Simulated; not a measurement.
# F6FeSn, PBE with spin-orbit coupling: a self-consistent calculation at fixed positions

Program: an electronic-structure code (development build), plane waves with its own PAW datasets. The cell is strained, with displaced atoms. It was generated, and needn't be a real material.

## Input

Lengths are in Å, energies in eV and positions fractional. Keys for the starting density, mixing and convergence are left out.

```yaml
crystal:
  lattice:
    - [5.209363, -0.040615, 0.122916]
    - [-2.639855, 4.477665, -0.147567]
    - [-2.507072, 1.41765, 4.540177]
  atoms:
    - { symbol: F, position: [0.419235, 0.966323, 0.259255] }
    - { symbol: F, position: [0.017224, 0.198354, 0.242295] }
    - { symbol: F, position: [0.79708, 0.588103, 0.24789] }
    - { symbol: F, position: [0.575705, 0.012125, 0.759793] }
    - { symbol: F, position: [0.99239, 0.812888, 0.74807] }
    - { symbol: F, position: [0.183848, 0.414648, 0.754593] }
    - { symbol: Fe, position: [0.495169, 0.494529, 0.494183], spin: 4, spin_axis: [-0.46629, 0.26367, 0.84443] }
    - { symbol: Sn, position: [0.015014, 0.997642, 0.010285] }
kpoints:
  mp_grid: { grid: [4, 4, 4], shift: [0.0, 0.5, 0.5] }
magnetization:
  noncollinear: true
  spin_orbit: true
scf:
  occupations: { method: fermi_dirac }
hamiltonian:
  pseudopotentials: { kind: paw_fr }
  xc: pbe
basis:
  ecutwfc: 420
```

## Result

- Free energy: -15356.8860 eV per cell, -1919.6107 eV per atom (its zero depends on the PAW datasets)
- Energy extrapolated to zero smearing: -15356.8311 eV per cell
- Valence electrons: 72
- k-points at the start of the run: 64
- Spin: spinor wavefunctions
- Total spin moment of the cell: about (-3.8, -1.3, 0.2) μB

Electrons near each atom are the smooth valence density's integral over a sphere (radii in Å: F 0.96, Fe 1.40, Sn 1.40). The spheres may overlap, only waves up to 11 Å⁻¹ are summed, and the values aren't ionic charges. The spin moments are the program's own, under a smooth weight round each atom that overlaps its neighbours', so an atom can show some of a neighbour's spin and they needn't add up to the total.

| Atom | Electrons | Spin moment (x, y, z), μB |
|---|---|---|
| F 1 | 6.71 | -0.05, -0.02, 0.00 |
| F 2 | 6.72 | -0.07, -0.02, 0.00 |
| F 3 | 6.72 | -0.08, -0.03, 0.00 |
| F 4 | 6.67 | -0.04, -0.02, 0.00 |
| F 5 | 6.71 | -0.05, -0.02, 0.00 |
| F 6 | 6.71 | -0.05, -0.02, 0.00 |
| Fe 7 | 14.52 | -3.31, -1.18, 0.18 |
| Sn 8 | 12.92 | -0.01, 0.00, 0.00 |

Long-wave Fourier components of the smooth valence density, as its integral over the cell times exp(-iG·r), in electrons:

| h k l | d, Å | Re | Im |
|---|---|---|---|
| 0 0 1 | 4.624 | -2.31 | -1.10 |
| 0 1 0 | 4.289 | 3.21 | 0.47 |
| 1 0 0 | 4.278 | 2.80 | -1.61 |
| 1 -1 -1 | 4.226 | 2.38 | 1.37 |
| 1 -1 0 | 3.896 | 17.9 | -0.28 |
| 1 0 -1 | 3.719 | 17.2 | -0.75 |
| 0 1 1 | 3.685 | 18.0 | 0.41 |
| 0 1 -1 | 2.788 | 21.0 | -0.26 |
| 1 0 1 | 2.768 | 22.4 | 0.26 |
| 1 -1 -2 | 2.676 | 21.2 | 0.12 |
| 2 -1 -1 | 2.602 | 3.24 | -0.55 |
| 1 -2 -1 | 2.595 | 4.60 | -2.04 |
| 1 1 0 | 2.564 | 4.33 | -1.15 |
| 1 -1 1 | 2.430 | -7.23 | -1.37 |

This state isn't known to be the ground state.
